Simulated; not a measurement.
# S6Tl3Co6, r2SCAN: a self-consistent calculation at fixed positions

Program: an electronic-structure code (development build), plane waves with its own PAW datasets. The cell is a slab in vacuum. It was generated, and needn't be a real material.

## Input

Lengths are in Å, energies in eV and positions fractional. Keys for the starting density, mixing and convergence are left out.

```yaml
crystal:
  lattice:
    - [3.845896, 0.0, 0.0]
    - [0.061411, 3.897361, 0.0]
    - [0.0, 0.0, 35.46986332]
  atoms:
    - { symbol: S, position: [0.296132, 0.28231, 0.35137342] }
    - { symbol: S, position: [0.784396, 0.733723, 0.54123081] }
    - { symbol: S, position: [0.28675, 0.192632, 0.7247041] }
    - { symbol: S, position: [0.311267, 0.283506, 0.23964006] }
    - { symbol: S, position: [0.797569, 0.730475, 0.42692889] }
    - { symbol: S, position: [0.269097, 0.217821, 0.60811349] }
    - { symbol: Tl, position: [0.802782, 0.778012, 0.29756447] }
    - { symbol: Tl, position: [0.302971, 0.215799, 0.48182124] }
    - { symbol: Tl, position: [0.780877, 0.697252, 0.66804913] }
    - { symbol: Co, position: [0.797, 0.26751, 0.38726664] }
    - { symbol: Co, position: [0.287719, 0.73103, 0.57530447] }
    - { symbol: Co, position: [0.782595, 0.177394, 0.76035995] }
    - { symbol: Co, position: [0.299538, 0.775269, 0.38930111] }
    - { symbol: Co, position: [0.800265, 0.206345, 0.57419781] }
    - { symbol: Co, position: [0.289487, 0.682593, 0.76016508] }
kpoints:
  mp_grid: { grid: [5, 5, 1], shift: [0.5, 0.0, 0.0] }
magnetization:
  spin_polarized: false
scf:
  occupations: { method: fermi_dirac }
  lower_state_search: "off"
hamiltonian:
  pseudopotentials: { kind: paw }
  xc: r2scan
efield:
  axis: 3
  dipole_correction: true
basis:
  ecutwfc: 500
```

## Result

- Free energy: -70596.7827 eV per cell, -4706.4522 eV per atom (its zero depends on the PAW datasets)
- Energy extrapolated to zero smearing: -70596.4008 eV per cell
- Valence electrons: 177
- k-points at the start of the run: 13
- Spin: not polarised

Electrons near each atom are the smooth valence density's integral over a sphere (radii in Å: S 1.32, Tl 1.40, Co 1.39). The spheres may overlap, only waves up to 11 Å⁻¹ are summed, and the values aren't ionic charges.

| Atom | Electrons |
|---|---|
| S 1 | 5.37 |
| S 2 | 5.51 |
| S 3 | 5.41 |
| S 4 | 4.82 |
| S 5 | 5.37 |
| S 6 | 5.52 |
| Tl 7 | 11.14 |
| Tl 8 | 11.15 |
| Tl 9 | 11.15 |
| Co 10 | 16.70 |
| Co 11 | 16.94 |
| Co 12 | 16.40 |
| Co 13 | 16.67 |
| Co 14 | 16.98 |
| Co 15 | 16.38 |

Long-wave Fourier components of the smooth valence density, as the integral over the cell of the density times exp(-iG·r), in electrons:

| h k l | d, Å | Re | Im |
|---|---|---|---|
| 0 0 1 | 35.470 | -96.8 | 22.5 |
| 0 0 2 | 17.735 | -15.8 | 8.47 |
| 0 0 3 | 11.823 | 19.8 | -23.0 |
| 0 0 4 | 8.867 | 1.84 | -24.1 |
| 0 0 5 | 7.094 | 40.6 | 51.7 |
| 0 0 6 | 5.912 | -62.7 | -16.7 |
| 0 0 7 | 5.067 | 11.1 | -4.26 |
| 0 0 8 | 4.434 | 21.6 | -15.2 |
| 0 0 9 | 3.941 | 1.92 | -2.94 |
| 0 1 0 | 3.897 | 3.46 | 1.99 |
| 0 1 1 | 3.874 | -3.71 | -0.07 |
| 0 1 -1 | 3.874 | -2.18 | -0.08 |
| 1 0 0 | 3.845 | 0.13 | 1.48 |
| 1 0 1 | 3.823 | -0.43 | 0.39 |

This state isn't known to be the ground state. Spin polarisation was switched off, and a magnetic state may lie much lower.
